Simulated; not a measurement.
# MnGe3, LDA with spin-orbit coupling: a self-consistent calculation at fixed positions

Program: an electronic-structure code (development build), plane waves with its own PAW datasets. The cell is a known structure type with other elements put in, at an estimated volume. It was generated, and needn't be a real material.

## Input

Lengths are in Å, energies in eV and positions fractional. Keys for the starting density, mixing and convergence are left out.

```yaml
crystal:
  lattice:
    - [4.109359, 0.0, 0.0]
    - [0.0, 4.109359, 0.0]
    - [0.0, 0.0, 4.109359]
  atoms:
    - { symbol: Mn, position: [0.0, 0.0, 0.0] }
    - { symbol: Ge, position: [0.0, 0.5, 0.5] }
    - { symbol: Ge, position: [0.5, 0.0, 0.5] }
    - { symbol: Ge, position: [0.5, 0.5, 0.0] }
kpoints:
  mp_grid: { grid: [5, 5, 5], shift: [0.0, 0.0, 0.0] }
magnetization:
  noncollinear: true
  spin_orbit: true
scf:
  occupations: { method: fermi_dirac }
hamiltonian:
  pseudopotentials: { kind: paw_fr }
  xc: lda
basis:
  ecutwfc: 420
```

## Result

- Free energy: -16486.1299 eV per cell, -4121.5325 eV per atom (its zero depends on the PAW datasets)
- Energy extrapolated to zero smearing: -16486.0090 eV per cell
- Valence electrons: 57
- k-points at the start of the run: 10
- Spin: spinor wavefunctions, with every site's spin moment under 0.01 μB

Electrons near each atom are the smooth valence density's integral over a sphere (radii in Å: Mn 1.40, Ge 1.40). The spheres may overlap, only waves up to 11 Å⁻¹ are summed, and the values aren't ionic charges.

| Atom | Electrons |
|---|---|
| Mn 1 | 14.17 |
| Ge 2 | 12.79 |
| Ge 3 | 12.79 |
| Ge 4 | 12.79 |

Long-wave Fourier components of the smooth valence density, as its integral over the cell times exp(-iG·r), in electrons:

| h k l | d, Å | Re | Im |
|---|---|---|---|
| 0 0 1 | 4.109 | 0.98 | 0.00 |
| 0 1 0 | 4.109 | 0.98 | 0.00 |
| 1 0 0 | 4.109 | 0.98 | 0.00 |
| 0 1 1 | 2.906 | 0.70 | 0.00 |
| 0 1 -1 | 2.906 | 0.70 | 0.00 |
| 1 0 1 | 2.906 | 0.70 | 0.00 |
| 1 0 -1 | 2.906 | 0.70 | 0.00 |
| 1 1 0 | 2.906 | 0.70 | 0.00 |
| 1 -1 0 | 2.906 | 0.70 | 0.00 |
| 1 1 1 | 2.373 | 33.6 | 0.00 |
| 1 1 -1 | 2.373 | 33.6 | 0.00 |
| 1 -1 1 | 2.373 | 33.6 | 0.00 |
| 1 -1 -1 | 2.373 | 33.6 | 0.00 |
| 0 0 2 | 2.055 | 30.0 | 0.00 |

A later search on this cell and these settings reached a lower state, so the state above isn't the ground state.
